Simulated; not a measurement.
# Pd2Te2Lu, r2SCAN: a self-consistent calculation at fixed positions

Program: an electronic-structure code (development build), plane waves with its own PAW datasets. The cell is a slab in vacuum. It was generated, and needn't be a real material.

## Input

Lengths are in Å, energies in eV and positions fractional. Keys for the starting density, mixing and convergence are left out.

```yaml
crystal:
  lattice:
    - [6.390867, 0.0, 0.0]
    - [0.509004, 6.535348, 0.0]
    - [0.0, 0.0, 18.33838372]
  atoms:
    - { symbol: Pd, position: [0.528981, 0.353883, 0.50924966], spin: 1.0 }
    - { symbol: Pd, position: [0.027503, 0.370092, 0.50747142], spin: 1.0 }
    - { symbol: Te, position: [0.7738, 0.683938, 0.46350868], spin: 0.0 }
    - { symbol: Te, position: [0.76927, 0.064916, 0.53649132], spin: 0.0 }
    - { symbol: Lu, position: [0.249837, 0.874414, 0.50467935], spin: 0.0 }
kpoints:
  mp_grid: { grid: [3, 3, 1], shift: [0.0, 0.0, 0.0] }
magnetization:
  spin_polarized: true
scf:
  occupations: { method: fermi_dirac, width: 0.0306 }
hamiltonian:
  pseudopotentials: { kind: paw }
  xc: r2scan
efield:
  axis: 3
  dipole_correction: true
  amplitude: 0.3
basis:
  ecutwfc: 500
```

## Result

- Free energy: -42702.7226 eV per cell, -8540.5445 eV per atom (its zero depends on the PAW datasets)
- Energy extrapolated to zero smearing: -42702.7186 eV per cell
- Valence electrons: 93
- k-points at the start of the run: 5
- Spin: collinear, with every site's spin moment under 0.01 μB

Electrons near each atom are the smooth valence density's integral over a sphere (radii in Å: Pd 1.40, Te 1.40, Lu 1.40). The spheres may overlap, only waves up to 11 Å⁻¹ are summed, and the values aren't ionic charges.

| Atom | Electrons |
|---|---|
| Pd 1 | 17.22 |
| Pd 2 | 17.11 |
| Te 3 | 14.06 |
| Te 4 | 14.19 |
| Lu 5 | 22.47 |

Long-wave Fourier components of the smooth valence density, as its integral over the cell times exp(-iG·r), in electrons:

| h k l | d, Å | Re | Im |
|---|---|---|---|
| 0 0 1 | 18.338 | -90.7 | 2.51 |
| 0 0 2 | 9.169 | 84.4 | -4.86 |
| 0 1 0 | 6.535 | 1.69 | -1.95 |
| 1 0 0 | 6.372 | 3.86 | 5.68 |
| 0 1 1 | 6.156 | 3.45 | 5.59 |
| 0 1 -1 | 6.156 | -6.48 | -1.44 |
| 0 0 3 | 6.113 | -75.2 | 6.90 |
| 1 0 1 | 6.019 | -3.11 | -5.00 |
| 1 0 -1 | 6.019 | -4.31 | -4.48 |
| 0 1 2 | 5.322 | -8.19 | -8.89 |
| 0 1 -2 | 5.322 | 10.3 | 4.08 |
| 1 0 2 | 5.232 | 2.12 | 2.61 |
| 1 0 -2 | 5.232 | 4.45 | 1.63 |
| 1 1 0 | 4.750 | 7.80 | -5.70 |

This state isn't known to be the ground state.
